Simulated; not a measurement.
# Co6O8, PBE: a self-consistent calculation at fixed positions

Program: an electronic-structure code (development build), plane waves with its own PAW datasets. The cell is strained, with displaced atoms. It was generated, and needn't be a real material.

## Input

Lengths are in Å, energies in eV and positions fractional. Keys for the starting density, mixing and convergence are left out.

```yaml
crystal:
  lattice:
    - [-0.068798, 4.0391, 4.14282]
    - [4.153071, -0.083749, 4.157771]
    - [4.105569, 4.00655, -0.036247]
  atoms:
    - { symbol: Co, position: [0.120422, 0.152716, 0.129502] }
    - { symbol: Co, position: [0.90865, 0.85412, 0.890239] }
    - { symbol: Co, position: [0.561217, 0.498386, 0.47316] }
    - { symbol: Co, position: [0.995111, 0.503849, 0.510048] }
    - { symbol: Co, position: [0.507364, 0.510147, 0.037581] }
    - { symbol: Co, position: [0.519556, 0.003102, 0.545881] }
    - { symbol: O, position: [0.246689, 0.248303, 0.269194] }
    - { symbol: O, position: [0.268249, 0.770599, 0.735438] }
    - { symbol: O, position: [0.263541, 0.247158, 0.747412] }
    - { symbol: O, position: [0.750425, 0.249658, 0.74562] }
    - { symbol: O, position: [0.712634, 0.279865, 0.238655] }
    - { symbol: O, position: [0.729596, 0.751245, 0.723244] }
    - { symbol: O, position: [0.249775, 0.742558, 0.26313] }
    - { symbol: O, position: [0.764755, 0.74021, 0.302677] }
kpoints:
  mp_grid: { grid: [4, 4, 4], shift: [0.0, 0.5, 0.5] }
magnetization:
  spin_polarized: false
scf:
  occupations: { method: fermi_dirac }
  lower_state_search: "off"
hamiltonian:
  pseudopotentials: { kind: paw }
  xc: pbe
basis:
  ecutwfc: 420
```

## Result

- Free energy: -35285.5401 eV per cell, -2520.3957 eV per atom (its zero depends on the PAW datasets)
- Energy extrapolated to zero smearing: -35285.2942 eV per cell
- Valence electrons: 150
- k-points at the start of the run: 32
- Spin: not polarised

Electrons near each atom are the smooth valence density's integral over a sphere (radii in Å: Co 1.39, O 0.95). The spheres may overlap, only waves up to 11 Å⁻¹ are summed, and the values aren't ionic charges.

| Atom | Electrons |
|---|---|
| Co 1 | 17.60 |
| Co 2 | 17.17 |
| Co 3 | 17.20 |
| Co 4 | 17.40 |
| Co 5 | 17.61 |
| Co 6 | 17.93 |
| O 7 | 5.68 |
| O 8 | 5.63 |
| O 9 | 5.64 |
| O 10 | 5.60 |
| O 11 | 5.79 |
| O 12 | 5.80 |
| O 13 | 5.60 |
| O 14 | 5.70 |

Long-wave Fourier components of the smooth valence density, as its integral over the cell times exp(-iG·r), in electrons:

| h k l | d, Å | Re | Im |
|---|---|---|---|
| 0 1 0 | 4.827 | -12.8 | 0.51 |
| 1 0 0 | 4.803 | -7.54 | 6.12 |
| 0 0 1 | 4.753 | -11.6 | -1.84 |
| 1 1 1 | 4.697 | 11.7 | -5.41 |
| 1 1 0 | 4.168 | -1.89 | -5.76 |
| 0 1 1 | 4.162 | -2.32 | 9.37 |
| 1 0 1 | 4.063 | 2.87 | -6.63 |
| 1 0 -1 | 2.953 | 23.1 | -8.46 |
| 1 -1 0 | 2.950 | 23.1 | -7.79 |
| 1 2 1 | 2.937 | -24.0 | 6.95 |
| 0 1 -1 | 2.928 | 24.6 | -10.3 |
| 2 1 1 | 2.891 | -23.0 | 14.8 |
| 1 1 2 | 2.867 | -23.9 | 5.85 |
| 1 -1 -1 | 2.526 | 35.8 | 12.4 |

This state isn't known to be the ground state.
